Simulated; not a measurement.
# S4GeHgCu2, r2SCAN +U: a self-consistent calculation at fixed positions

Program: an electronic-structure code (development build), plane waves with its own PAW datasets. The cell is strained, with displaced atoms. It was generated, and needn't be a real material.

## Input

Lengths are in Å, energies in eV and positions fractional. Keys for the starting density, mixing and convergence are left out.

```yaml
crystal:
  lattice:
    - [-0.055724, 5.390061, -0.067455]
    - [5.30144, -0.055724, -0.02109]
    - [2.643117, 2.731966, -5.12771]
  atoms:
    - { symbol: S, position: [0.422986, 0.407495, 0.71369] }
    - { symbol: S, position: [0.580066, 0.095795, 0.283199] }
    - { symbol: S, position: [0.848076, 0.83732, 0.76007] }
    - { symbol: S, position: [0.144723, 0.59945, 0.265969] }
    - { symbol: Ge, position: [0.5021, 0.524197, 0.972865] }
    - { symbol: Hg, position: [0.997247, 0.986034, 0.000192] }
    - { symbol: Cu, position: [0.718449, 0.252371, 0.51994] }
    - { symbol: Cu, position: [0.233128, 0.750598, 0.542291] }
kpoints:
  mp_grid: { grid: [4, 4, 4], shift: [0.5, 0.0, 0.0] }
magnetization:
  spin_polarized: true
scf:
  occupations: { method: fermi_dirac, width: 0.0783 }
hamiltonian:
  pseudopotentials: { kind: paw }
  xc: r2scan
  hubbard:
    projectors: all-electron-ortho-atomic
    sites: [{ species: Cu, l: d, u_eff: 3.0 }]
basis:
  ecutwfc: 500
```

## Result

- Free energy: -35017.0419 eV per cell, -4377.1302 eV per atom (its zero depends on the PAW datasets)
- Energy extrapolated to zero smearing: -35017.0419 eV per cell
- Valence electrons: 96
- k-points at the start of the run: 32
- Spin: collinear, with every site's spin moment under 0.01 μB

Electrons near each atom are the smooth valence density's integral over a sphere (radii in Å: S 1.32, Ge 1.40, Hg 1.40, Cu 1.40). The spheres may overlap, only waves up to 11 Å⁻¹ are summed, and the values aren't ionic charges.

| Atom | Electrons |
|---|---|
| S 1 | 5.83 |
| S 2 | 5.58 |
| S 3 | 5.91 |
| S 4 | 5.51 |
| Ge 5 | 13.60 |
| Hg 6 | 18.77 |
| Cu 7 | 19.06 |
| Cu 8 | 19.23 |

Long-wave Fourier components of the smooth valence density, as the integral over the cell of the density times exp(-iG·r), in electrons:

| h k l | d, Å | Re | Im |
|---|---|---|---|
| 0 0 1 | 5.082 | -7.27 | 8.53 |
| 1 0 1 | 4.811 | 7.34 | -1.31 |
| 0 1 1 | 4.716 | 1.72 | 1.36 |
| 1 0 0 | 4.711 | 0.57 | 0.40 |
| 0 1 0 | 4.684 | 3.18 | 4.53 |
| 1 -1 0 | 3.819 | -6.15 | -4.64 |
| 1 1 1 | 3.740 | -6.28 | 3.67 |
| 1 -1 1 | 3.071 | 52.6 | 11.7 |
| 1 1 2 | 3.046 | 50.5 | -14.8 |
| 1 -1 -1 | 3.036 | 49.1 | -1.32 |
| 1 1 0 | 2.979 | 49.5 | 13.4 |
| 1 0 2 | 2.901 | -1.73 | -1.17 |
| 0 1 2 | 2.866 | 6.52 | -1.74 |
| 0 1 -1 | 2.844 | 6.23 | 5.72 |

This state isn't known to be the ground state.
